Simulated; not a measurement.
# Sb2Ba, a composed functional: a self-consistent calculation at fixed positions

Program: an electronic-structure code (development build), plane waves with its own PAW datasets. The cell is a known structure type with other elements put in, at an estimated volume. It was generated, and needn't be a real material.

## Input

Lengths are in Å, energies in eV and positions fractional. Keys for the starting density, mixing and convergence are left out.

```yaml
crystal:
  lattice:
    - [2.258812, 3.912371, 0.0]
    - [-2.258812, 3.912371, 0.0]
    - [0.0, 0.0, 5.949823]
  atoms:
    - { symbol: Sb, position: [0.3333, 0.3334, 0.432] }
    - { symbol: Sb, position: [0.6667, 0.6666, 0.568] }
    - { symbol: Ba, position: [0.0, 0.0, 0.0] }
kpoints:
  mp_grid: { grid: [3, 3, 2], shift: [0, 0, 0] }
magnetization:
  spin_polarized: false
scf:
  occupations: { method: fermi_dirac, width: 0.1084 }
hamiltonian:
  pseudopotentials: { kind: paw }
  xc:
    exchange: pbe
    correlation: pbe
    exx: [{ coeff: 0.34, omega: 1.039 }, { coeff: 0.113 }]
basis:
  ecutwfc: 420
```

## Result

The hybrid ran on the mesh above. Its free energy and density were then corrected to a 5×5×3 mesh, by adding the change that a PBE run showed between the two meshes.

- Free energy: -18934.5033 eV per cell, -6311.5011 eV per atom (its zero depends on the PAW datasets)
- Valence electrons: 40
- k-points at the start of the run: 8
- Spin: not polarised

Electrons near each atom are the smooth valence density's integral over a sphere (radii in Å: Sb 1.40, Ba 1.40). The spheres may overlap, only waves up to 11 Å⁻¹ are summed, and the values aren't ionic charges.

| Atom | Electrons |
|---|---|
| Sb 1 | 13.25 |
| Sb 2 | 13.25 |
| Ba 3 | 7.34 |

Long-wave Fourier components of the smooth valence density, as the integral over the cell of the density times exp(-iG·r), in electrons:

| h k l | d, Å | Re | Im |
|---|---|---|---|
| 0 0 1 | 5.950 | -16.2 | 0.00 |
| 0 1 0 | 3.912 | -5.76 | 0.00 |
| 1 0 0 | 3.912 | -5.75 | 0.00 |
| 1 1 0 | 3.912 | -5.75 | 0.00 |
| 0 1 1 | 3.269 | 5.69 | 0.00 |
| 0 1 -1 | 3.269 | 19.4 | 0.00 |
| 1 0 1 | 3.269 | 5.67 | 0.00 |
| 1 0 -1 | 3.269 | 19.4 | 0.00 |
| 1 1 1 | 3.269 | 19.4 | 0.00 |
| 1 1 -1 | 3.269 | 5.67 | 0.00 |
| 0 0 2 | 2.975 | 14.7 | 0.00 |
| 0 1 2 | 2.368 | 6.49 | 0.00 |
| 0 1 -2 | 2.368 | -11.7 | 0.00 |
| 1 0 2 | 2.368 | 6.50 | 0.00 |

This state isn't known to be the ground state.
